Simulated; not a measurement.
# CaS, HSE06: a self-consistent calculation at fixed positions

Program: an electronic-structure code (development build), plane waves with its own PAW datasets. The cell is a known structure type with other elements put in, at an estimated volume. It was generated, and needn't be a real material.

## Input

Lengths are in Å, energies in eV and positions fractional. Keys for the starting density, mixing and convergence are left out.

```yaml
crystal:
  lattice:
    - [0.0, 2.896816, 2.896816]
    - [2.896816, 0.0, 2.896816]
    - [2.896816, 2.896816, 0.0]
  atoms:
    - { symbol: Ca, position: [0.0, 0.0, 0.0] }
    - { symbol: S, position: [0.5, 0.5, 0.5] }
kpoints:
  mp_grid: { grid: [3, 3, 3], shift: [0, 0, 0] }
magnetization:
  spin_polarized: false
scf:
  occupations: { method: gaussian, width: 0.2246 }
hamiltonian:
  pseudopotentials: { kind: paw }
  xc: hse06
basis:
  ecutwfc: 420
```

## Result

The hybrid ran on the mesh above. Its free energy and density were then corrected to a 5×5×5 mesh, by adding the change that a PBE run showed between the two meshes.

- Free energy: -2724.7867 eV per cell, -1362.3933 eV per atom (its zero depends on the PAW datasets)
- Valence electrons: 16
- k-points at the start of the run: 4
- Spin: not polarised

Electrons near each atom are the smooth valence density's integral over a sphere (radii in Å: Ca 1.40, S 1.32). The spheres may overlap, only waves up to 11 Å⁻¹ are summed, and the values aren't ionic charges.

| Atom | Electrons |
|---|---|
| Ca 1 | 8.37 |
| S 2 | 5.39 |

Long-wave Fourier components of the smooth valence density, as its integral over the cell times exp(-iG·r), in electrons:

| h k l | d, Å | Re | Im |
|---|---|---|---|
| 0 0 1 | 3.345 | 2.85 | 0.00 |
| 0 1 0 | 3.345 | 2.85 | 0.00 |
| 1 0 0 | 3.345 | 2.85 | 0.00 |
| 1 1 1 | 3.345 | 2.85 | 0.00 |
| 0 1 1 | 2.897 | 7.96 | 0.00 |
| 1 0 1 | 2.897 | 7.96 | 0.00 |
| 1 1 0 | 2.897 | 7.96 | 0.00 |
| 0 1 -1 | 2.048 | 4.55 | 0.00 |
| 1 0 -1 | 2.048 | 4.55 | 0.00 |
| 1 1 2 | 2.048 | 4.55 | 0.00 |
| 1 2 1 | 2.048 | 4.55 | 0.00 |
| 1 -1 0 | 2.048 | 4.55 | 0.00 |
| 2 1 1 | 2.048 | 4.55 | 0.00 |
| 0 1 2 | 1.747 | 2.60 | 0.00 |

This state isn't known to be the ground state.
